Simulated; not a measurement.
# Co3Ge2, a composed functional: a self-consistent calculation at fixed positions

Program: an electronic-structure code (development build), plane waves with its own PAW datasets. The cell is a known structure type with other elements put in, at an estimated volume. It was generated, and needn't be a real material.

## Input

Lengths are in Å, energies in eV and positions fractional. Keys for the starting density, mixing and convergence are left out.

```yaml
crystal:
  lattice:
    - [1.96571156, 3.40470854, 0.0]
    - [-1.96571156, 3.40470854, 0.0]
    - [0.0, 0.0, 6.2147937]
  atoms:
    - { symbol: Co, position: [0.0, 0.0, 0.0] }
    - { symbol: Ge, position: [0.3333, 0.3334, 0.235] }
    - { symbol: Ge, position: [0.6667, 0.6666, 0.765] }
    - { symbol: Co, position: [0.3333, 0.3334, 0.63] }
    - { symbol: Co, position: [0.6667, 0.6666, 0.37] }
kpoints:
  mp_grid: { grid: [5, 5, 3], shift: [0.0, 0.0, 0.0] }
magnetization:
  spin_polarized: false
scf:
  occupations: { method: fermi_dirac }
  lower_state_search: "off"
hamiltonian:
  pseudopotentials: { kind: paw }
  xc: { exchange: rpw86, correlation: lyp }
basis:
  ecutwfc: 420
```

## Result

- Free energy: -24110.3992 eV per cell, -4822.0798 eV per atom (its zero depends on the PAW datasets)
- Energy extrapolated to zero smearing: -24110.3091 eV per cell
- Valence electrons: 79
- k-points at the start of the run: 24
- Spin: not polarised

Electrons near each atom are the smooth valence density's integral over a sphere (radii in Å: Co 1.39, Ge 1.40). The spheres may overlap, only waves up to 11 Å⁻¹ are summed, and the values aren't ionic charges.

| Atom | Electrons |
|---|---|
| Co 1 | 16.29 |
| Ge 2 | 13.08 |
| Ge 3 | 13.08 |
| Co 4 | 16.58 |
| Co 5 | 16.58 |

Long-wave Fourier components of the smooth valence density, as its integral over the cell times exp(-iG·r), in electrons:

| h k l | d, Å | Re | Im |
|---|---|---|---|
| 0 0 1 | 6.215 | -3.46 | 0.00 |
| 0 1 0 | 3.405 | -10.4 | 0.00 |
| 1 0 0 | 3.405 | -10.3 | 0.00 |
| 1 1 0 | 3.405 | -10.3 | 0.00 |
| 0 0 2 | 3.107 | -8.14 | 0.00 |
| 0 1 1 | 2.986 | 19.5 | 0.00 |
| 0 1 -1 | 2.986 | 21.0 | 0.00 |
| 1 0 1 | 2.986 | 19.5 | 0.00 |
| 1 0 -1 | 2.986 | 21.0 | 0.00 |
| 1 1 1 | 2.986 | 21.0 | 0.00 |
| 1 1 -1 | 2.986 | 19.5 | 0.00 |
| 0 1 2 | 2.295 | -1.72 | 0.00 |
| 0 1 -2 | 2.295 | 40.4 | 0.00 |
| 1 0 2 | 2.295 | -1.74 | 0.00 |

This state isn't known to be the ground state.
